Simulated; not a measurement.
# UTe, a composed functional: a self-consistent calculation at fixed positions

Program: an electronic-structure code (development build), plane waves with its own PAW datasets. The cell matches entry 9008763 of the Crystallography Open Database, at 1.012 times its volume per atom.

## Input

Lengths are in Å, energies in eV and positions fractional. Keys for the starting density, mixing and convergence are left out.

```yaml
crystal:
  lattice:
    - [0.0, 3.09423592, 3.09423592]
    - [3.09423592, 0.0, 3.09423592]
    - [3.09423592, 3.09423592, 0.0]
  atoms:
    - { symbol: U, position: [0.0, 0.0, 0.0], spin: 2.0 }
    - { symbol: Te, position: [0.5, 0.5, 0.5] }
kpoints:
  mp_grid: { grid: [3, 3, 3], shift: [0, 0, 0] }
magnetization:
  spin_polarized: true
scf:
  occupations: { method: fermi_dirac }
hamiltonian:
  pseudopotentials: { kind: paw }
  xc:
    exchange: hjs_pbesol
    correlation: pbesol
    exx: { coeff: 0.2, omega: 0.156 }
basis:
  ecutwfc: 420
```

## Result

The hybrid ran on the mesh above. Its free energy and density were then corrected to a 5×5×5 mesh, by adding the change that a PBEsol run showed between the two meshes.

- Free energy: -20866.5560 eV per cell, -10433.2780 eV per atom (its zero depends on the PAW datasets)
- Valence electrons: 30
- Spin: collinear
- Total spin moment of the cell: about 3.1 μB

Electrons near each atom are the smooth valence density's integral over a sphere (radii in Å: U 1.40, Te 1.40). The spheres may overlap, only waves up to 11 Å⁻¹ are summed, and the values aren't ionic charges. The spin moments are the program's own, from other spheres that don't overlap.

| Atom | Electrons | Spin moment, μB |
|---|---|---|
| U 1 | 10.93 | 2.87 |
| Te 2 | 14.36 | -0.02 |

Long-wave Fourier components of the smooth valence density, as the integral over the cell of the density times exp(-iG·r), in electrons:

| h k l | d, Å | Re | Im |
|---|---|---|---|
| 0 0 1 | 3.573 | -3.72 | 0.00 |
| 0 1 0 | 3.573 | -3.73 | 0.00 |
| 1 0 0 | 3.573 | -3.73 | 0.00 |
| 1 1 1 | 3.573 | -3.73 | 0.00 |
| 0 1 1 | 3.094 | 15.4 | 0.00 |
| 1 0 1 | 3.094 | 15.4 | 0.00 |
| 1 1 0 | 3.094 | 15.4 | 0.00 |
| 0 1 -1 | 2.188 | 9.59 | 0.00 |
| 1 0 -1 | 2.188 | 9.59 | 0.00 |
| 1 1 2 | 2.188 | 9.59 | 0.00 |
| 1 2 1 | 2.188 | 9.60 | 0.00 |
| 1 -1 0 | 2.188 | 9.60 | 0.00 |
| 2 1 1 | 2.188 | 9.60 | 0.00 |
| 0 1 2 | 1.866 | -3.67 | 0.00 |

This state isn't known to be the ground state. The atoms' spin moments are those before the correction to the finer mesh. An open f shell has many self-consistent states, and a run often ends in a higher one.
